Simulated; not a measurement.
# Cu2Br2, PBE +U: a self-consistent calculation at fixed positions

Program: an electronic-structure code (development build), plane waves with its own PAW datasets. The cell matches entry 9008864 of the Crystallography Open Database, at 1.019 times its volume per atom.

## Input

Lengths are in Å, energies in eV and positions fractional. Keys for the starting density, mixing and convergence are left out.

```yaml
crystal:
  lattice:
    - [4.08589111, 0.0, 0.0]
    - [-2.04294556, 3.53848234, 0.0]
    - [0.0, 0.0, 6.70247162]
  atoms:
    - { symbol: Cu, position: [0.33333, 0.66667, 0.0] }
    - { symbol: Cu, position: [0.66666, 0.33333, 0.5] }
    - { symbol: Br, position: [0.33333, 0.66667, 0.385] }
    - { symbol: Br, position: [0.66666, 0.33333, 0.885] }
kpoints:
  mp_grid: { grid: [5, 5, 3], shift: [0.0, 0.0, 0.0] }
magnetization:
  spin_polarized: true
scf:
  occupations: { method: cold, width: 0.0951 }
hamiltonian:
  pseudopotentials: { kind: paw }
  xc: pbe
  hubbard:
    projectors: all-electron-ortho-atomic
    sites: [{ species: Cu, l: d, u_eff: 3.43 }]
basis:
  ecutwfc: 420
```

## Result

- Free energy: -18817.4186 eV per cell, -4704.3546 eV per atom (its zero depends on the PAW datasets)
- Energy extrapolated to zero smearing: -18817.4186 eV per cell
- Valence electrons: 52
- k-points at the start of the run: 10
- Spin: collinear, with every site's spin moment under 0.01 μB

Electrons near each atom are the smooth valence density's integral over a sphere (radii in Å: Cu 1.40, Br 1.40). The spheres may overlap, only waves up to 11 Å⁻¹ are summed, and the values aren't ionic charges.

| Atom | Electrons |
|---|---|
| Cu 1 | 18.37 |
| Cu 2 | 18.37 |
| Br 3 | 6.17 |
| Br 4 | 6.17 |

Long-wave Fourier components of the smooth valence density, as its integral over the cell times exp(-iG·r), in electrons:

| h k l | d, Å | Re | Im |
|---|---|---|---|
| 0 1 0 | 3.538 | -19.2 | 0.00 |
| 1 0 0 | 3.538 | -19.2 | 0.00 |
| 1 -1 0 | 3.538 | -19.2 | 0.00 |
| 0 0 2 | 3.351 | 31.4 | 6.75 |
| 0 1 1 | 3.129 | 3.49 | 21.8 |
| 0 1 -1 | 3.129 | -3.49 | 21.8 |
| 1 0 1 | 3.129 | -3.49 | -21.8 |
| 1 0 -1 | 3.129 | 3.49 | -21.8 |
| 1 -1 1 | 3.129 | 3.49 | 21.8 |
| 1 -1 -1 | 3.129 | -3.49 | 21.8 |
| 0 1 2 | 2.433 | -13.3 | -1.70 |
| 0 1 -2 | 2.433 | -13.3 | 1.70 |
| 1 0 2 | 2.433 | -13.3 | -1.70 |
| 1 0 -2 | 2.433 | -13.3 | 1.70 |

This state isn't known to be the ground state.
